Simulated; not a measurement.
# Cd4Te4, r2SCAN: a self-consistent calculation at fixed positions

Program: an electronic-structure code (development build), plane waves with its own PAW datasets. The cell is disordered. It was generated, and needn't be a real material.

## Input

Lengths are in Å, energies in eV and positions fractional. Keys for the starting density, mixing and convergence are left out.

```yaml
crystal:
  lattice:
    - [6.614749, 0.550799, 0.893656]
    - [-1.815266, 6.358364, 0.297651]
    - [-0.460579, 1.260673, 6.41268]
  atoms:
    - { symbol: Cd, position: [0.05862, 0.577062, 0.312573] }
    - { symbol: Cd, position: [0.73305, 0.227496, 0.75099] }
    - { symbol: Cd, position: [0.258834, 0.239633, 0.6541] }
    - { symbol: Cd, position: [0.283166, 0.245318, 0.146832] }
    - { symbol: Te, position: [0.524279, 0.864683, 0.250988] }
    - { symbol: Te, position: [0.214755, 0.682375, 0.800533] }
    - { symbol: Te, position: [0.722988, 0.600431, 0.979391] }
    - { symbol: Te, position: [0.903686, 0.916145, 0.51447] }
kpoints:
  mp_grid: { grid: [3, 3, 3], shift: [0.0, 0.0, 0.5] }
magnetization:
  spin_polarized: false
scf:
  occupations: { method: fermi_dirac, width: 0.0207 }
  lower_state_search: "off"
hamiltonian:
  pseudopotentials: { kind: paw }
  xc: r2scan
basis:
  ecutwfc: 500
```

## Result

- Free energy: -61050.3829 eV per cell, -7631.2979 eV per atom (its zero depends on the PAW datasets)
- Energy extrapolated to zero smearing: -61050.3813 eV per cell
- Valence electrons: 144
- k-points at the start of the run: 14
- Spin: not polarised

Electrons near each atom are the smooth valence density's integral over a sphere (radii in Å: Cd 1.40, Te 1.40). The spheres may overlap, only waves up to 11 Å⁻¹ are summed, and the values aren't ionic charges.

| Atom | Electrons |
|---|---|
| Cd 1 | 18.54 |
| Cd 2 | 18.53 |
| Cd 3 | 18.57 |
| Cd 4 | 18.53 |
| Te 5 | 13.94 |
| Te 6 | 13.94 |
| Te 7 | 13.93 |
| Te 8 | 13.93 |

Long-wave Fourier components of the smooth valence density, as its integral over the cell times exp(-iG·r), in electrons:

| h k l | d, Å | Re | Im |
|---|---|---|---|
| 1 0 0 | 6.526 | 8.51 | -14.1 |
| 0 0 1 | 6.293 | -1.92 | 4.20 |
| 0 1 0 | 6.266 | -7.50 | -7.08 |
| 0 1 1 | 5.190 | 3.83 | 3.83 |
| 1 -1 0 | 5.092 | 1.99 | -1.94 |
| 1 0 1 | 4.855 | -29.3 | 4.92 |
| 1 0 -1 | 4.263 | -8.28 | 1.98 |
| 1 -1 -1 | 4.206 | -5.60 | -5.85 |
| 1 1 0 | 4.105 | -26.4 | 18.1 |
| 0 1 -1 | 3.943 | -35.3 | -2.37 |
| 1 1 1 | 3.932 | -7.52 | 20.2 |
| 1 -1 1 | 3.750 | 4.21 | -11.2 |
| 2 0 0 | 3.263 | -35.8 | -6.49 |
| 2 -1 0 | 3.184 | -3.95 | -21.6 |

This state isn't known to be the ground state.
